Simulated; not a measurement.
# F6KYRb2, PBE: a self-consistent calculation at fixed positions

Program: an electronic-structure code (development build), plane waves with its own PAW datasets. The cell is a known structure type with other elements put in, then strained and with its atoms displaced. It was generated, and needn't be a real material.

## Input

Lengths are in Å, energies in eV and positions fractional. Keys for the starting density, mixing and convergence are left out.

```yaml
crystal:
  lattice:
    - [0.050223, 4.360243, 4.378325]
    - [4.405881, -0.001595, 4.430143]
    - [4.443619, 4.449799, -0.039334]
  atoms:
    - { symbol: F, position: [0.774021, 0.229682, 0.228112] }
    - { symbol: F, position: [0.225194, 0.776738, 0.240828] }
    - { symbol: F, position: [0.259493, 0.75171, 0.756356] }
    - { symbol: F, position: [0.733354, 0.239881, 0.782913] }
    - { symbol: F, position: [0.251164, 0.229693, 0.753691] }
    - { symbol: F, position: [0.752167, 0.755624, 0.246167] }
    - { symbol: K, position: [0.508345, 0.510348, 0.493803] }
    - { symbol: "Y", position: [0.994345, 0.986184, 0.018692] }
    - { symbol: Rb, position: [0.252385, 0.244527, 0.234382] }
    - { symbol: Rb, position: [0.754742, 0.748932, 0.738747] }
kpoints:
  mp_grid: { grid: [4, 4, 4], shift: [0.5, 0.0, 0.0] }
magnetization:
  spin_polarized: false
scf:
  occupations: { method: fermi_dirac }
  lower_state_search: "off"
hamiltonian:
  pseudopotentials: { kind: paw }
  xc: pbe
basis:
  ecutwfc: 420
```

## Result

- Free energy: -16786.1507 eV per cell, -1678.6151 eV per atom (its zero depends on the PAW datasets)
- Energy extrapolated to zero smearing: -16786.1507 eV per cell
- Valence electrons: 80
- k-points at the start of the run: 32
- Spin: not polarised

Electrons near each atom are the smooth valence density's integral over a sphere (radii in Å: F 0.96, K 1.40, Y 1.40, Rb 1.40). The spheres may overlap, only waves up to 11 Å⁻¹ are summed, and the values aren't ionic charges.

| Atom | Electrons |
|---|---|
| F 1 | 6.77 |
| F 2 | 6.77 |
| F 3 | 6.74 |
| F 4 | 6.73 |
| F 5 | 6.72 |
| F 6 | 6.76 |
| K 7 | 8.21 |
| Y 8 | 9.46 |
| Rb 9 | 7.46 |
| Rb 10 | 7.45 |

Long-wave Fourier components of the smooth valence density, as its integral over the cell times exp(-iG·r), in electrons:

| h k l | d, Å | Re | Im |
|---|---|---|---|
| 0 0 1 | 5.156 | 4.22 | -1.17 |
| 0 1 0 | 5.097 | 4.52 | 1.12 |
| 1 1 1 | 5.095 | 3.25 | 0.61 |
| 1 0 0 | 5.018 | 1.88 | 0.59 |
| 1 1 0 | 4.423 | 14.7 | 0.08 |
| 1 0 1 | 4.404 | 15.0 | -2.98 |
| 0 1 1 | 4.399 | 15.0 | -4.03 |
| 0 1 -1 | 3.154 | 8.71 | -0.65 |
| 1 1 2 | 3.144 | 8.66 | 1.31 |
| 1 2 1 | 3.124 | 8.49 | -1.48 |
| 1 0 -1 | 3.114 | 8.05 | 3.58 |
| 2 1 1 | 3.089 | 8.12 | -2.89 |
| 1 -1 0 | 3.082 | 8.56 | -1.43 |
| 1 0 2 | 2.686 | -1.40 | -1.06 |

This state isn't known to be the ground state.
